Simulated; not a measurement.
# Rh2Zr4, r2SCAN: a self-consistent calculation at fixed positions

Program: an electronic-structure code (development build), plane waves with its own PAW datasets. The cell is strained, with displaced atoms. It was generated, and needn't be a real material.

## Input

Lengths are in Å, energies in eV and positions fractional. Keys for the starting density, mixing and convergence are left out.

```yaml
crystal:
  lattice:
    - [-3.243042, 3.335272, 2.83389]
    - [3.357645, -3.307969, 2.935067]
    - [3.107136, 3.172062, -2.802246]
  atoms:
    - { symbol: Rh, position: [0.226741, 0.23539, 0.970651] }
    - { symbol: Rh, position: [0.726074, 0.701977, 0.016212] }
    - { symbol: Zr, position: [0.683041, 0.214232, 0.896114] }
    - { symbol: Zr, position: [0.186229, 0.387523, 0.555929] }
    - { symbol: Zr, position: [0.291141, 0.811157, 0.198683] }
    - { symbol: Zr, position: [0.78559, 0.655984, 0.548086] }
kpoints:
  mp_grid: { grid: [4, 4, 4], shift: [0.5, 0.0, 0.5] }
magnetization:
  spin_polarized: false
scf:
  occupations: { method: fermi_dirac }
  lower_state_search: "off"
hamiltonian:
  pseudopotentials: { kind: paw }
  xc: r2scan
basis:
  ecutwfc: 500
```

## Result

- Free energy: -29613.1208 eV per cell, -4935.5201 eV per atom (its zero depends on the PAW datasets)
- Energy extrapolated to zero smearing: -29613.0135 eV per cell
- Valence electrons: 82
- k-points at the start of the run: 32
- Spin: not polarised

Electrons near each atom are the smooth valence density's integral over a sphere (radii in Å: Rh 1.40, Zr 1.40). The spheres may overlap, only waves up to 11 Å⁻¹ are summed, and the values aren't ionic charges.

| Atom | Electrons |
|---|---|
| Rh 1 | 16.55 |
| Rh 2 | 16.68 |
| Zr 3 | 10.14 |
| Zr 4 | 10.10 |
| Zr 5 | 9.99 |
| Zr 6 | 10.12 |

Long-wave Fourier components of the smooth valence density, as its integral over the cell times exp(-iG·r), in electrons:

| h k l | d, Å | Re | Im |
|---|---|---|---|
| 1 -1 0 | 4.681 | 19.1 | -2.17 |
| 0 0 1 | 4.488 | 20.5 | 3.72 |
| 0 1 0 | 4.390 | -8.88 | 0.55 |
| 1 0 0 | 4.337 | -0.46 | -0.02 |
| 0 1 -1 | 4.291 | -5.75 | -1.18 |
| 1 0 -1 | 4.216 | -0.09 | 0.85 |
| 1 -1 1 | 3.251 | 8.42 | 1.50 |
| 1 -1 -1 | 3.228 | 10.4 | -8.83 |
| 1 1 -1 | 2.883 | 0.89 | -0.01 |
| 1 -2 0 | 2.655 | -15.6 | -3.16 |
| 1 -2 1 | 2.639 | 9.62 | 1.28 |
| 2 -1 0 | 2.620 | 14.6 | 3.99 |
| 0 1 1 | 2.593 | 15.1 | -6.19 |
| 1 0 1 | 2.588 | -9.16 | 3.14 |

This state isn't known to be the ground state.
